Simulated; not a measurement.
# K2MnSe2O6, PBE: a self-consistent calculation at fixed positions

Program: an electronic-structure code (development build), plane waves with its own PAW datasets. The cell is strained, with displaced atoms. It was generated, and needn't be a real material.

## Input

Lengths are in Å, energies in eV and positions fractional. Keys for the starting density, mixing and convergence are left out.

```yaml
crystal:
  lattice:
    - [2.693274, 4.912243, 0.044706]
    - [-2.781689, 4.963289, -0.028428]
    - [0.110517, -3.281429, 6.23675]
  atoms:
    - { symbol: K, position: [0.1545, 0.208588, 0.581473] }
    - { symbol: K, position: [0.792348, 0.816943, 0.438266] }
    - { symbol: Mn, position: [0.982623, 0.979426, 0.977077] }
    - { symbol: Se, position: [0.62533, 0.656857, 0.895214] }
    - { symbol: Se, position: [0.343113, 0.362472, 0.110948] }
    - { symbol: O, position: [0.720781, 0.304863, 0.767873] }
    - { symbol: O, position: [0.763241, 0.710202, 0.762159] }
    - { symbol: O, position: [0.299332, 0.722183, 0.771402] }
    - { symbol: O, position: [0.24035, 0.706466, 0.229437] }
    - { symbol: O, position: [0.670097, 0.285457, 0.226187] }
    - { symbol: O, position: [0.263239, 0.262474, 0.234903] }
kpoints:
  mp_grid: { grid: [4, 4, 3], shift: [0.5, 0.5, 0.5] }
magnetization:
  spin_polarized: false
scf:
  occupations: { method: fermi_dirac, width: 0.0224 }
  lower_state_search: "off"
hamiltonian:
  pseudopotentials: { kind: paw }
  xc: pbe
basis:
  ecutwfc: 420
```

## Result

- Free energy: -21310.4644 eV per cell, -1937.3149 eV per atom (its zero depends on the PAW datasets)
- Energy extrapolated to zero smearing: -21310.4470 eV per cell
- Valence electrons: 101
- k-points at the start of the run: 24
- Spin: not polarised

Electrons near each atom are the smooth valence density's integral over a sphere (radii in Å: K 1.40, Mn 1.40, Se 1.40, O 0.95). The spheres may overlap, only waves up to 11 Å⁻¹ are summed, and the values aren't ionic charges.

| Atom | Electrons |
|---|---|
| K 1 | 7.85 |
| K 2 | 7.84 |
| Mn 3 | 13.96 |
| Se 4 | 17.67 |
| Se 5 | 18.53 |
| O 6 | 5.76 |
| O 7 | 5.85 |
| O 8 | 5.88 |
| O 9 | 5.81 |
| O 10 | 5.90 |
| O 11 | 6.01 |

Long-wave Fourier components of the smooth valence density, as its integral over the cell times exp(-iG·r), in electrons:

| h k l | d, Å | Re | Im |
|---|---|---|---|
| 0 0 1 | 6.240 | 25.8 | 2.33 |
| 1 1 -1 | 4.770 | -8.50 | 0.58 |
| 0 1 0 | 4.648 | -5.92 | 2.13 |
| 1 0 0 | 4.631 | -3.25 | 0.17 |
| 1 1 0 | 4.374 | 6.66 | 3.52 |
| 0 1 -1 | 4.326 | 13.5 | 0.87 |
| 1 0 -1 | 4.194 | 12.8 | -3.43 |
| 1 1 -2 | 3.390 | -20.6 | -3.40 |
| 1 0 1 | 3.376 | -22.0 | 1.34 |
| 0 1 1 | 3.324 | -20.1 | 3.53 |
| 0 0 2 | 3.120 | -5.44 | 1.59 |
| 0 1 -2 | 2.989 | 40.9 | -1.48 |
| 1 1 1 | 2.989 | 34.7 | 4.85 |
| 1 0 -2 | 2.906 | 36.7 | 2.83 |

This state isn't known to be the ground state.
